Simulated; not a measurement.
# Co2Sn4, a composed functional: a self-consistent calculation at fixed positions

Program: an electronic-structure code (development build), plane waves with its own PAW datasets. The cell is a known structure type with other elements put in, then strained and with its atoms displaced. It was generated, and needn't be a real material.

## Input

Lengths are in Å, energies in eV and positions fractional. Keys for the starting density, mixing and convergence are left out.

```yaml
crystal:
  lattice:
    - [-2.960191, 3.140873, 2.627352]
    - [3.150024, -2.979769, 2.659998]
    - [3.054301, 3.073879, -2.444284]
  atoms:
    - { symbol: Co, position: [0.313621, 0.254777, 0.986348] }
    - { symbol: Co, position: [0.741008, 0.727375, 0.00533] }
    - { symbol: Sn, position: [0.6191, 0.149343, 0.815843] }
    - { symbol: Sn, position: [0.130931, 0.313716, 0.485342] }
    - { symbol: Sn, position: [0.329678, 0.786328, 0.16098] }
    - { symbol: Sn, position: [0.816294, 0.646624, 0.519225] }
kpoints:
  mp_grid: { grid: [3, 3, 2], shift: [0, 0, 0] }
magnetization:
  spin_polarized: false
scf:
  occupations: { method: fermi_dirac, width: 0.0184 }
hamiltonian:
  pseudopotentials: { kind: paw }
  xc:
    exchange: pbe
    correlation: pbe
    exx: { coeff: 0.292, omega: 0.146 }
basis:
  ecutwfc: 420
```

## Result

The hybrid ran on the mesh above. Its free energy and density were then corrected to a 4×4×4 mesh, by adding the change that a PBE run showed between the two meshes.

- Free energy: -34360.9136 eV per cell, -5726.8189 eV per atom (its zero depends on the PAW datasets)
- Valence electrons: 90
- k-points at the start of the run: 10
- Spin: not polarised

Electrons near each atom are the smooth valence density's integral over a sphere (radii in Å: Co 1.39, Sn 1.40). The spheres may overlap, only waves up to 11 Å⁻¹ are summed, and the values aren't ionic charges.

| Atom | Electrons |
|---|---|
| Co 1 | 17.35 |
| Co 2 | 17.12 |
| Sn 3 | 12.65 |
| Sn 4 | 12.36 |
| Sn 5 | 12.43 |
| Sn 6 | 12.42 |

Long-wave Fourier components of the smooth valence density, as its integral over the cell times exp(-iG·r), in electrons:

| h k l | d, Å | Re | Im |
|---|---|---|---|
| 0 0 1 | 4.443 | 18.3 | 1.80 |
| 1 -1 0 | 4.324 | 17.3 | -5.37 |
| 0 1 0 | 4.158 | -4.30 | 0.30 |
| 1 0 0 | 4.138 | -7.80 | 0.96 |
| 0 1 -1 | 3.906 | -4.53 | -0.07 |
| 1 0 -1 | 3.883 | -8.79 | 0.69 |
| 1 -1 1 | 3.102 | 15.3 | -5.47 |
| 1 -1 -1 | 3.095 | 4.64 | -5.68 |
| 1 1 -1 | 2.635 | 5.83 | 11.7 |
| 0 1 1 | 2.570 | 18.6 | 4.37 |
| 1 0 1 | 2.567 | -26.2 | -4.02 |
| 1 -2 0 | 2.467 | -14.8 | 1.42 |
| 2 -1 0 | 2.455 | 15.8 | 7.20 |
| 1 -2 1 | 2.413 | 22.9 | -2.96 |

This state isn't known to be the ground state.
